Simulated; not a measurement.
# Sb8Cu4Pr4, a composed functional: a self-consistent calculation at fixed positions

Program: an electronic-structure code (development build), plane waves with its own PAW datasets. The cell is a slab in vacuum. It was generated, and needn't be a real material.

## Input

Lengths are in Å, energies in eV and positions fractional. Keys for the starting density, mixing and convergence are left out.

```yaml
crystal:
  lattice:
    - [4.038899, 0.0, 0.0]
    - [0.185856, -10.744153, 0.0]
    - [0.0, 0.0, 23.32246793]
  atoms:
    - { symbol: Sb, position: [0.274377, 0.655359, 0.45477949] }
    - { symbol: Sb, position: [0.280721, 0.661897, 0.63395575] }
    - { symbol: Sb, position: [0.745082, 0.342431, 0.36581989] }
    - { symbol: Sb, position: [0.750236, 0.351095, 0.54440979] }
    - { symbol: Cu, position: [0.764527, 0.002871, 0.45731031] }
    - { symbol: Cu, position: [0.760074, 0.011481, 0.63500356] }
    - { symbol: Cu, position: [0.251173, 0.000855, 0.36445543] }
    - { symbol: Cu, position: [0.25069, 0.001399, 0.54557455] }
    - { symbol: Pr, position: [0.259381, 0.252829, 0.45502692] }
    - { symbol: Pr, position: [0.266218, 0.257652, 0.63508312] }
    - { symbol: Pr, position: [0.752778, 0.749882, 0.36508475] }
    - { symbol: Pr, position: [0.762601, 0.753001, 0.54599145] }
    - { symbol: Sb, position: [0.755414, 0.499035, 0.45456229] }
    - { symbol: Sb, position: [0.764448, 0.509011, 0.63554457] }
    - { symbol: Sb, position: [0.241606, 0.505009, 0.36636408] }
    - { symbol: Sb, position: [0.263498, 0.504715, 0.54455539] }
kpoints:
  mp_grid: { grid: [5, 2, 1], shift: [0.0, 0.5, 0.0] }
magnetization:
  spin_polarized: false
scf:
  occupations: { method: fermi_dirac }
hamiltonian:
  pseudopotentials: { kind: paw }
  xc: { exchange: r2scan, correlation: pbe }
efield:
  axis: 3
  dipole_correction: true
basis:
  ecutwfc: 500
```

## Result

- Free energy: -106280.2653 eV per cell, -6642.5166 eV per atom (its zero depends on the PAW datasets)
- Energy extrapolated to zero smearing: -106279.5622 eV per cell
- Valence electrons: 248
- k-points at the start of the run: 5
- Spin: not polarised

Electrons near each atom are the smooth valence density's integral over a sphere (radii in Å: Sb 1.40, Cu 1.40, Pr 1.40). The spheres may overlap, only waves up to 11 Å⁻¹ are summed, and the values aren't ionic charges.

| Atom | Electrons |
|---|---|
| Sb 1 | 13.70 |
| Sb 2 | 13.46 |
| Sb 3 | 13.39 |
| Sb 4 | 13.69 |
| Cu 5 | 18.09 |
| Cu 6 | 18.06 |
| Cu 7 | 18.06 |
| Cu 8 | 18.09 |
| Pr 9 | 10.50 |
| Pr 10 | 10.42 |
| Pr 11 | 10.42 |
| Pr 12 | 10.50 |
| Sb 13 | 13.71 |
| Sb 14 | 13.46 |
| Sb 15 | 13.45 |
| Sb 16 | 13.70 |

Long-wave Fourier components of the smooth valence density, as the integral over the cell of the density times exp(-iG·r), in electrons:

| h k l | d, Å | Re | Im |
|---|---|---|---|
| 0 0 1 | 23.323 | -199 | 0.33 |
| 0 0 2 | 11.661 | 86.2 | -0.42 |
| 0 1 0 | 10.744 | -15.0 | 0.20 |
| 0 1 1 | 9.758 | 11.8 | -0.07 |
| 0 1 -1 | 9.758 | 12.0 | -0.25 |
| 0 1 2 | 7.902 | -4.77 | -0.50 |
| 0 1 -2 | 7.902 | -5.52 | 0.60 |
| 0 0 3 | 7.774 | 18.0 | 0.28 |
| 0 1 3 | 6.298 | -0.84 | 1.33 |
| 0 1 -3 | 6.298 | -0.11 | -1.11 |
| 0 0 4 | 5.831 | -57.3 | -0.12 |
| 0 2 0 | 5.372 | 61.6 | -4.16 |
| 0 2 1 | 5.235 | -38.2 | 2.79 |
| 0 2 -1 | 5.235 | -62.0 | 2.94 |

This state isn't known to be the ground state. Spin polarisation was switched off, and a magnetic state may lie much lower.
